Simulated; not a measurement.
# Li4Co2Sn2S7, a composed functional: a self-consistent calculation at fixed positions

Program: an electronic-structure code (development build), plane waves with its own PAW datasets. The cell is a crystal's, with a point defect. It was generated, and needn't be a real material.

## Input

Lengths are in Å, energies in eV and positions fractional. Keys for the starting density, mixing and convergence are left out.

```yaml
crystal:
  lattice:
    - [6.505343, -0.000523, -0.002341]
    - [-0.000554, 6.887493, -0.002649]
    - [-0.001229, -0.003131, 8.144196]
  atoms:
    - { symbol: Li, position: [0.308173, 0.147424, 0.464224] }
    - { symbol: Li, position: [0.80141, 0.847354, 0.953816] }
    - { symbol: Li, position: [0.328958, 0.65263, 0.206738] }
    - { symbol: Li, position: [0.80288, 0.342752, 0.691924] }
    - { symbol: Co, position: [0.817805, 0.335725, 0.211388] }
    - { symbol: Co, position: [0.285504, 0.654882, 0.698773] }
    - { symbol: Sn, position: [0.306926, 0.188276, 0.955185] }
    - { symbol: Sn, position: [0.801415, 0.818381, 0.452458] }
    - { symbol: S, position: [0.443424, 0.3434, 0.19288] }
    - { symbol: S, position: [0.930422, 0.664282, 0.675598] }
    - { symbol: S, position: [0.923852, 0.16764, 0.967725] }
    - { symbol: S, position: [0.385215, 0.813364, 0.464038] }
    - { symbol: S, position: [0.458026, 0.848848, 0.952624] }
    - { symbol: S, position: [0.922861, 0.183431, 0.445644] }
    - { symbol: S, position: [0.931052, 0.666819, 0.206249] }
kpoints:
  mp_grid: { grid: [3, 3, 3], shift: [0.5, 0.5, 0.0] }
magnetization:
  spin_polarized: false
scf:
  occupations: { method: fermi_dirac, width: 0.0202 }
  lower_state_search: "off"
hamiltonian:
  pseudopotentials: { kind: paw }
  xc: { exchange: { pbe: 0.41, rpbe: 0.59 }, correlation: lda }
total_charge: -2
basis:
  ecutwfc: 420
```

## Result

- Free energy: -29765.7450 eV per cell, -1984.3830 eV per atom (its zero depends on the PAW datasets)
- Energy extrapolated to zero smearing: -29765.7196 eV per cell
- Valence electrons: 118
- k-points at the start of the run: 14
- Spin: not polarised

Electrons near each atom are the smooth valence density's integral over a sphere (radii in Å: Li 1.40, Co 1.39, Sn 1.40, S 1.32). The spheres may overlap, only waves up to 11 Å⁻¹ are summed, and the values aren't ionic charges.

| Atom | Electrons |
|---|---|
| Li 1 | 2.61 |
| Li 2 | 2.93 |
| Li 3 | 2.90 |
| Li 4 | 2.69 |
| Co 5 | 16.49 |
| Co 6 | 16.33 |
| Sn 7 | 12.33 |
| Sn 8 | 12.40 |
| S 9 | 5.49 |
| S 10 | 5.57 |
| S 11 | 5.44 |
| S 12 | 5.41 |
| S 13 | 5.40 |
| S 14 | 5.42 |
| S 15 | 5.45 |

Long-wave Fourier components of the smooth valence density, as its integral over the cell times exp(-iG·r), in electrons:

| h k l | d, Å | Re | Im |
|---|---|---|---|
| 0 0 1 | 8.144 | -0.27 | -6.34 |
| 0 1 0 | 6.888 | -5.60 | 3.76 |
| 1 0 0 | 6.505 | 6.92 | 1.80 |
| 0 1 -1 | 5.261 | 21.4 | -26.9 |
| 0 1 1 | 5.257 | -18.7 | -22.4 |
| 1 0 -1 | 5.084 | -33.5 | -1.77 |
| 1 0 1 | 5.082 | 20.1 | -14.7 |
| 1 -1 0 | 4.730 | -10.8 | 5.64 |
| 1 1 0 | 4.729 | 4.50 | -4.26 |
| 1 1 -1 | 4.091 | 3.92 | -8.50 |
| 1 -1 1 | 4.090 | -8.92 | -7.44 |
| 1 -1 -1 | 4.090 | 10.7 | -7.53 |
| 1 1 1 | 4.088 | -14.6 | -5.53 |
| 0 0 2 | 4.072 | -2.25 | -4.35 |

This state isn't known to be the ground state.
